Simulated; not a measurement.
# H6Cl2Ge2, r2SCAN: a self-consistent calculation at fixed positions

Program: an electronic-structure code (development build), plane waves with its own PAW datasets. The cell is a known structure type with other elements put in, at an estimated volume. It was generated, and needn't be a real material. It carries a charge of -2 e.

## Input

Lengths are in Å, energies in eV and positions fractional. Keys for the starting density, mixing and convergence are left out.

```yaml
crystal:
  lattice:
    - [2.575556, 4.460994, 0.0]
    - [-2.575556, 4.460994, 0.0]
    - [0.0, -2.973993, 5.028396]
  atoms:
    - { symbol: H, position: [0.5621, 0.9638, 0.7149] }
    - { symbol: H, position: [0.189, 0.5621, 0.7149] }
    - { symbol: H, position: [0.9638, 0.189, 0.7149] }
    - { symbol: H, position: [0.4379, 0.0362, 0.2851] }
    - { symbol: H, position: [0.811, 0.4379, 0.2851] }
    - { symbol: H, position: [0.0362, 0.811, 0.2851] }
    - { symbol: Cl, position: [0.36694, 0.36694, 0.10082] }
    - { symbol: Cl, position: [0.63306, 0.63306, 0.89918] }
    - { symbol: Ge, position: [0.15927, 0.15927, 0.47781] }
    - { symbol: Ge, position: [0.84073, 0.84073, 0.52219] }
kpoints:
  mp_grid: { grid: [4, 4, 4], shift: [0.0, 0.0, 0.0] }
magnetization:
  spin_polarized: false
scf:
  occupations: { method: fermi_dirac }
  lower_state_search: "off"
hamiltonian:
  pseudopotentials: { kind: paw }
  xc: r2scan
total_charge: -2
basis:
  ecutwfc: 500
```

## Result

- Free energy: -10854.0011 eV per cell, -1085.4001 eV per atom (its zero depends on the PAW datasets)
- Energy extrapolated to zero smearing: -10853.9954 eV per cell
- Valence electrons: 50
- k-points at the start of the run: 14
- Spin: not polarised

Electrons near each atom are the smooth valence density's integral over a sphere (radii in Å: H 0.66, Cl 1.28, Ge 1.40). The spheres may overlap, only waves up to 11 Å⁻¹ are summed, and the values aren't ionic charges.

| Atom | Electrons |
|---|---|
| H 1 | 0.63 |
| H 2 | 0.63 |
| H 3 | 0.63 |
| H 4 | 0.63 |
| H 5 | 0.63 |
| H 6 | 0.63 |
| Cl 7 | 6.39 |
| Cl 8 | 6.39 |
| Ge 9 | 13.05 |
| Ge 10 | 13.05 |

Long-wave Fourier components of the smooth valence density, as the integral over the cell of the density times exp(-iG·r), in electrons:

| h k l | d, Å | Re | Im |
|---|---|---|---|
| 0 0 1 | 5.028 | -15.7 | 0.00 |
| 0 1 0 | 4.278 | 6.06 | 0.00 |
| 1 0 0 | 4.278 | 6.06 | 0.00 |
| 1 1 -1 | 4.278 | 6.06 | 0.00 |
| 1 1 0 | 3.840 | -10.7 | 0.00 |
| 0 1 -1 | 3.840 | -10.7 | 0.00 |
| 1 0 -1 | 3.840 | -10.7 | 0.00 |
| 0 1 1 | 2.880 | -18.7 | 0.00 |
| 1 0 1 | 2.880 | -18.7 | 0.00 |
| 1 1 -2 | 2.880 | -18.7 | 0.00 |
| 1 2 -1 | 2.576 | 21.5 | 0.00 |
| 2 1 -1 | 2.576 | 21.5 | 0.00 |
| 1 -1 0 | 2.576 | 21.5 | 0.00 |
| 0 0 2 | 2.514 | 15.1 | 0.00 |

This state isn't known to be the ground state.
